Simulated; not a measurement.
# N6FeC6Ag3, PBE: a self-consistent calculation at fixed positions

Program: an electronic-structure code (development build), plane waves with its own PAW datasets. The cell matches entry 4124085 of the Crystallography Open Database, at 1.043 times its volume per atom.

## Input

Lengths are in Å, energies in eV and positions fractional. Keys for the starting density, mixing and convergence are left out.

```yaml
crystal:
  lattice:
    - [6.812488, 0.0, 0.0]
    - [-3.406244, 5.899792, 0.0]
    - [0.0, 0.0, 7.626271]
  atoms:
    - { symbol: "N", position: [0.34271, 0.0, 0.26911] }
    - { symbol: "N", position: [0.0, 0.34271, 0.26911] }
    - { symbol: "N", position: [0.65729, 0.65729, 0.26911] }
    - { symbol: "N", position: [1.0, 0.65729, 0.73089] }
    - { symbol: "N", position: [0.65729, 0.0, 0.73089] }
    - { symbol: "N", position: [0.34271, 0.34271, 0.73089] }
    - { symbol: Fe, position: [0.0, 0.0, 0.0] }
    - { symbol: C, position: [0.22468, 0.0, 0.15765] }
    - { symbol: C, position: [0.0, 0.22468, 0.15765] }
    - { symbol: C, position: [0.77532, 0.77532, 0.15765] }
    - { symbol: C, position: [0.0, 0.77532, 0.84235] }
    - { symbol: C, position: [0.77532, 0.0, 0.84235] }
    - { symbol: C, position: [0.22468, 0.22468, 0.84235] }
    - { symbol: Ag, position: [0.5, 0.0, 0.5] }
    - { symbol: Ag, position: [0.0, 0.5, 0.5] }
    - { symbol: Ag, position: [0.5, 0.5, 0.5] }
kpoints:
  mp_grid: { grid: [3, 3, 3], shift: [0.0, 0.0, 0.0] }
magnetization:
  spin_polarized: false
scf:
  occupations: { method: fermi_dirac }
  lower_state_search: "off"
hamiltonian:
  pseudopotentials: { kind: paw }
  xc: pbe
basis:
  ecutwfc: 420
```

## Result

- Free energy: -31055.1628 eV per cell, -1940.9477 eV per atom (its zero depends on the PAW datasets)
- Energy extrapolated to zero smearing: -31055.0286 eV per cell
- Valence electrons: 127
- k-points at the start of the run: 7
- Spin: not polarised

Electrons near each atom are the smooth valence density's integral over a sphere (radii in Å: N 1.02, Fe 1.40, C 1.06, Ag 1.40). The spheres may overlap, only waves up to 11 Å⁻¹ are summed, and the values aren't ionic charges.

| Atom | Electrons |
|---|---|
| N 1 | 5.33 |
| N 2 | 5.33 |
| N 3 | 5.33 |
| N 4 | 5.33 |
| N 5 | 5.33 |
| N 6 | 5.33 |
| Fe 7 | 16.98 |
| C 8 | 4.56 |
| C 9 | 4.56 |
| C 10 | 4.56 |
| C 11 | 4.56 |
| C 12 | 4.56 |
| C 13 | 4.56 |
| Ag 14 | 18.07 |
| Ag 15 | 18.07 |
| Ag 16 | 18.07 |

Long-wave Fourier components of the smooth valence density, as its integral over the cell times exp(-iG·r), in electrons:

| h k l | d, Å | Re | Im |
|---|---|---|---|
| 0 0 1 | 7.626 | -29.1 | 0.00 |
| 1 0 0 | 5.900 | 5.68 | 0.00 |
| 1 -1 0 | 5.900 | 5.68 | 0.00 |
| 0 1 0 | 5.900 | 5.68 | 0.00 |
| 0 1 1 | 4.666 | 34.0 | 0.00 |
| 0 1 -1 | 4.666 | 34.0 | 0.00 |
| 1 0 1 | 4.666 | 34.0 | 0.00 |
| 1 0 -1 | 4.666 | 34.0 | 0.00 |
| 1 -1 1 | 4.666 | 34.0 | 0.00 |
| 1 -1 -1 | 4.666 | 34.0 | 0.00 |
| 0 0 2 | 3.813 | 26.9 | 0.00 |
| 1 1 0 | 3.406 | -15.6 | 0.00 |
| 2 -1 0 | 3.406 | -15.6 | 0.00 |
| 1 -2 0 | 3.406 | -15.6 | 0.00 |

This state isn't known to be the ground state.
